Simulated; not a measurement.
# S8Cu2W2Nd4, r2SCAN: a self-consistent calculation at fixed positions

Program: an electronic-structure code (development build), plane waves with its own PAW datasets. The cell is a known structure type with other elements put in, at an estimated volume. It was generated, and needn't be a real material.

## Input

Lengths are in Å, energies in eV and positions fractional. Keys for the starting density, mixing and convergence are left out.

```yaml
crystal:
  lattice:
    - [3.884804, 0.0, 0.0]
    - [1.942402, -6.579285, 0.0]
    - [0.0, 0.0, -13.333102]
  atoms:
    - { symbol: S, position: [0.43118, 0.13764, 0.75] }
    - { symbol: S, position: [0.56882, 0.86236, 0.25] }
    - { symbol: S, position: [0.0, 0.0, 0.0] }
    - { symbol: S, position: [0.0, 0.0, 0.5] }
    - { symbol: S, position: [0.26365, 0.4727, 0.38627] }
    - { symbol: S, position: [0.73635, 0.5273, 0.88627] }
    - { symbol: S, position: [0.73635, 0.5273, 0.61373] }
    - { symbol: S, position: [0.26365, 0.4727, 0.11373] }
    - { symbol: Cu, position: [0.83757, 0.32486, 0.75] }
    - { symbol: Cu, position: [0.16243, 0.67514, 0.25] }
    - { symbol: W, position: [0.10787, 0.78426, 0.75] }
    - { symbol: W, position: [0.89213, 0.21574, 0.25] }
    - { symbol: Nd, position: [0.36572, 0.26856, 0.93756] }
    - { symbol: Nd, position: [0.63428, 0.73144, 0.43756] }
    - { symbol: Nd, position: [0.63428, 0.73144, 0.06244] }
    - { symbol: Nd, position: [0.36572, 0.26856, 0.56244] }
kpoints:
  mp_grid: { grid: [5, 3, 2], shift: [0.0, 0.0, 0.5] }
magnetization:
  spin_polarized: false
scf:
  occupations: { method: fermi_dirac }
  lower_state_search: standard
hamiltonian:
  pseudopotentials: { kind: paw }
  xc: r2scan
basis:
  ecutwfc: 500
```

## Result

- Free energy: -70682.1955 eV per cell, -4417.6372 eV per atom (its zero depends on the PAW datasets)
- Energy extrapolated to zero smearing: -70681.4100 eV per cell
- Valence electrons: 170
- k-points at the start of the run: 8
- Spin: not polarised

Electrons near each atom are the smooth valence density's integral over a sphere (radii in Å: S 1.32, Cu 1.40, W 1.40, Nd 1.40). The spheres may overlap, only waves up to 11 Å⁻¹ are summed, and the values aren't ionic charges.

| Atom | Electrons |
|---|---|
| S 1 | 5.53 |
| S 2 | 5.53 |
| S 3 | 5.44 |
| S 4 | 5.44 |
| S 5 | 5.52 |
| S 6 | 5.52 |
| S 7 | 5.52 |
| S 8 | 5.52 |
| Cu 9 | 18.95 |
| Cu 10 | 18.95 |
| W 11 | 11.77 |
| W 12 | 11.77 |
| Nd 13 | 11.70 |
| Nd 14 | 11.70 |
| Nd 15 | 11.70 |
| Nd 16 | 11.70 |

Long-wave Fourier components of the smooth valence density, as its integral over the cell times exp(-iG·r), in electrons:

| h k l | d, Å | Re | Im |
|---|---|---|---|
| 0 0 2 | 6.667 | -23.7 | 0.00 |
| 0 1 0 | 6.579 | -19.7 | 0.00 |
| 0 1 1 | 5.900 | 30.8 | 0.00 |
| 0 1 -1 | 5.900 | -30.8 | 0.00 |
| 0 1 2 | 4.683 | 8.24 | 0.00 |
| 0 1 -2 | 4.683 | 8.24 | 0.00 |
| 1 0 0 | 3.726 | 8.15 | 0.00 |
| 1 1 0 | 3.726 | 8.15 | 0.00 |
| 0 1 3 | 3.683 | 11.8 | 0.00 |
| 0 1 -3 | 3.683 | -11.8 | 0.00 |
| 1 0 1 | 3.588 | -12.6 | 0.00 |
| 1 0 -1 | 3.588 | 12.6 | 0.00 |
| 1 1 1 | 3.588 | 12.6 | 0.00 |
| 1 1 -1 | 3.588 | -12.6 | 0.00 |

This state isn't known to be the ground state.
